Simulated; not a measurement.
# Fe4As4Se4, r2SCAN with spin-orbit coupling: a self-consistent calculation at fixed positions

Program: an electronic-structure code (development build), plane waves with its own PAW datasets. The cell is a known structure type with other elements put in, at an estimated volume. It was generated, and needn't be a real material.

## Input

Lengths are in Å, energies in eV and positions fractional. Keys for the starting density, mixing and convergence are left out.

```yaml
crystal:
  lattice:
    - [5.943857, 0.0, 0.0]
    - [0.0, 5.867739, 0.0]
    - [-2.26197, 0.0, 5.545562]
  atoms:
    - { symbol: Fe, position: [0.272, 0.0, 0.289] }
    - { symbol: Fe, position: [0.728, 0.0, 0.711] }
    - { symbol: Fe, position: [0.275, 0.502, 0.787] }
    - { symbol: Fe, position: [0.725, 0.498, 0.213] }
    - { symbol: As, position: [0.154, 0.371, 0.363] }
    - { symbol: As, position: [0.846, 0.629, 0.637] }
    - { symbol: As, position: [0.155, 0.129, 0.863] }
    - { symbol: As, position: [0.845, 0.871, 0.137] }
    - { symbol: Se, position: [0.346, 0.63, 0.175] }
    - { symbol: Se, position: [0.654, 0.37, 0.825] }
    - { symbol: Se, position: [0.343, 0.869, 0.675] }
    - { symbol: Se, position: [0.657, 0.131, 0.325] }
kpoints:
  mp_grid: { grid: [3, 3, 3], shift: [0.0, 0.5, 0.5] }
magnetization:
  noncollinear: true
  spin_orbit: true
scf:
  occupations: { method: fermi_dirac, width: 0.0127 }
hamiltonian:
  pseudopotentials: { kind: paw_fr }
  xc: r2scan
basis:
  ecutwfc: 500
```

## Result

- Free energy: -59286.3188 eV per cell, -4940.5266 eV per atom (its zero depends on the PAW datasets)
- Energy extrapolated to zero smearing: -59286.3188 eV per cell
- Valence electrons: 188
- k-points at the start of the run: 14
- Spin: spinor wavefunctions, with every site's spin moment under 0.01 μB

Electrons near each atom are the smooth valence density's integral over a sphere (radii in Å: Fe 1.40, As 1.40, Se 1.40). The spheres may overlap, only waves up to 11 Å⁻¹ are summed, and the values aren't ionic charges.

| Atom | Electrons |
|---|---|
| Fe 1 | 16.18 |
| Fe 2 | 16.18 |
| Fe 3 | 16.21 |
| Fe 4 | 16.21 |
| As 5 | 14.19 |
| As 6 | 14.19 |
| As 7 | 14.19 |
| As 8 | 14.19 |
| Se 9 | 15.34 |
| Se 10 | 15.34 |
| Se 11 | 15.34 |
| Se 12 | 15.34 |

Long-wave Fourier components of the smooth valence density, as its integral over the cell times exp(-iG·r), in electrons:

| h k l | d, Å | Re | Im |
|---|---|---|---|
| 0 1 0 | 5.868 | -0.13 | 0.00 |
| 0 0 1 | 5.546 | -0.35 | 0.00 |
| 1 0 0 | 5.504 | -10.2 | 0.00 |
| 1 0 -1 | 4.952 | -0.68 | 0.00 |
| 0 1 1 | 4.030 | -7.37 | 0.00 |
| 0 1 -1 | 4.030 | -6.53 | 0.00 |
| 1 1 0 | 4.014 | 3.52 | 0.00 |
| 1 -1 0 | 4.014 | -2.03 | 0.00 |
| 1 1 -1 | 3.784 | 27.0 | 0.00 |
| 1 -1 -1 | 3.784 | 26.8 | 0.00 |
| 1 0 1 | 3.328 | -0.02 | 0.00 |
| 1 0 -2 | 2.967 | -7.59 | 0.00 |
| 2 0 -1 | 2.948 | 1.14 | 0.00 |
| 0 2 0 | 2.934 | 40.3 | 0.00 |

A later search on this cell and these settings reached a state 9.3 meV per atom lower, so the state above isn't the ground state.
